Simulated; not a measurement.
# Si2Pb2Ge, PBE: a self-consistent calculation at fixed positions

Program: an electronic-structure code (development build), plane waves with its own PAW datasets. The cell is a known structure type with other elements put in, then strained and with its atoms displaced. It was generated, and needn't be a real material.

## Input

Lengths are in Å, energies in eV and positions fractional. Keys for the starting density, mixing and convergence are left out.

```yaml
crystal:
  lattice:
    - [0.012144, 4.215538, 0.001277]
    - [4.221268, 0.012144, -0.001977]
    - [2.119339, 2.11214, -5.628903]
  atoms:
    - { symbol: Si, position: [0.377268, 0.346104, 0.26723] }
    - { symbol: Si, position: [0.647717, 0.631994, 0.735024] }
    - { symbol: Pb, position: [0.727107, 0.217542, 0.504832] }
    - { symbol: Pb, position: [0.25573, 0.747025, 0.521671] }
    - { symbol: Ge, position: [0.028747, 0.975142, 0.007336] }
kpoints:
  mp_grid: { grid: [5, 5, 3], shift: [0.0, 0.5, 0.0] }
magnetization:
  spin_polarized: false
scf:
  occupations: { method: fermi_dirac }
  lower_state_search: "off"
hamiltonian:
  pseudopotentials: { kind: paw }
  xc: pbe
basis:
  ecutwfc: 420
```

## Result

- Free energy: -29370.6328 eV per cell, -5874.1266 eV per atom (its zero depends on the PAW datasets)
- Energy extrapolated to zero smearing: -29370.5920 eV per cell
- Valence electrons: 50
- k-points at the start of the run: 38
- Spin: not polarised

Electrons near each atom are the smooth valence density's integral over a sphere (radii in Å: Si 1.40, Pb 1.40, Ge 1.40). The spheres may overlap, only waves up to 11 Å⁻¹ are summed, and the values aren't ionic charges.

| Atom | Electrons |
|---|---|
| Si 1 | 3.59 |
| Si 2 | 3.76 |
| Pb 3 | 12.60 |
| Pb 4 | 12.59 |
| Ge 5 | 12.49 |

Long-wave Fourier components of the smooth valence density, as its integral over the cell times exp(-iG·r), in electrons:

| h k l | d, Å | Re | Im |
|---|---|---|---|
| 0 0 1 | 5.629 | -10.9 | 1.33 |
| 0 1 1 | 3.954 | 5.40 | 0.95 |
| 0 1 0 | 3.951 | 10.2 | 1.74 |
| 1 0 0 | 3.949 | 6.56 | -1.85 |
| 1 0 1 | 3.947 | 10.8 | -2.33 |
| 1 1 1 | 2.991 | -2.78 | -1.90 |
| 1 -1 0 | 2.974 | -3.73 | -2.61 |
| 0 0 2 | 2.814 | 21.1 | -3.13 |
| 0 1 2 | 2.806 | 13.3 | 0.51 |
| 1 0 -1 | 2.804 | 11.1 | -1.26 |
| 0 1 -1 | 2.803 | 10.0 | 1.86 |
| 1 0 2 | 2.802 | 7.62 | -2.31 |
| 1 1 2 | 2.642 | 21.1 | -1.03 |
| 1 1 0 | 2.641 | 21.1 | 1.87 |

This state isn't known to be the ground state.
